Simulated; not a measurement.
# LaPd2, PBE: a self-consistent calculation at fixed positions

Program: an electronic-structure code (development build), plane waves with its own PAW datasets. The cell is a known structure type with other elements put in, then strained and with its atoms displaced. It was generated, and needn't be a real material.

## Input

Lengths are in Å, energies in eV and positions fractional. Keys for the starting density, mixing and convergence are left out.

```yaml
crystal:
  lattice:
    - [5.5e-05, 3.654599, -0.010842]
    - [3.64328, 5.5e-05, -0.007773]
    - [1.831106, 1.840492, -4.429803]
  atoms:
    - { symbol: La, position: [0.969654, 0.006886, 0.020871] }
    - { symbol: Pd, position: [0.344806, 0.339052, 0.333286] }
    - { symbol: Pd, position: [0.653766, 0.651935, 0.652197] }
kpoints:
  mp_grid: { grid: [5, 5, 4], shift: [0.0, 0.5, 0.0] }
magnetization:
  spin_polarized: false
scf:
  occupations: { method: fermi_dirac }
  lower_state_search: "off"
hamiltonian:
  pseudopotentials: { kind: paw }
  xc: pbe
basis:
  ecutwfc: 420
```

## Result

- Free energy: -20197.5074 eV per cell, -6732.5025 eV per atom (its zero depends on the PAW datasets)
- Energy extrapolated to zero smearing: -20197.4806 eV per cell
- Valence electrons: 47
- k-points at the start of the run: 51
- Spin: not polarised

Electrons near each atom are the smooth valence density's integral over a sphere (radii in Å: La 1.40, Pd 1.40). The spheres may overlap, only waves up to 11 Å⁻¹ are summed, and the values aren't ionic charges.

| Atom | Electrons |
|---|---|
| La 1 | 8.43 |
| Pd 2 | 17.37 |
| Pd 3 | 17.33 |

Long-wave Fourier components of the smooth valence density, as its integral over the cell times exp(-iG·r), in electrons:

| h k l | d, Å | Re | Im |
|---|---|---|---|
| 0 0 1 | 4.420 | -9.15 | -1.59 |
| 1 0 1 | 3.385 | -5.10 | -0.22 |
| 0 1 1 | 3.373 | -5.44 | -1.60 |
| 1 0 0 | 3.370 | -9.63 | 0.86 |
| 0 1 0 | 3.363 | -9.27 | -0.60 |
| 1 1 1 | 2.580 | 22.9 | 1.61 |
| 1 -1 0 | 2.580 | 23.2 | 0.20 |
| 1 0 2 | 2.301 | 19.8 | 1.54 |
| 0 1 2 | 2.296 | 19.6 | 1.46 |
| 1 0 -1 | 2.287 | 19.8 | -0.06 |
| 0 1 -1 | 2.287 | 19.9 | -0.13 |
| 1 1 2 | 2.235 | -9.63 | -1.72 |
| 1 -1 1 | 2.229 | -7.35 | 0.00 |
| 1 -1 -1 | 2.227 | -7.08 | 1.38 |

This state isn't known to be the ground state.
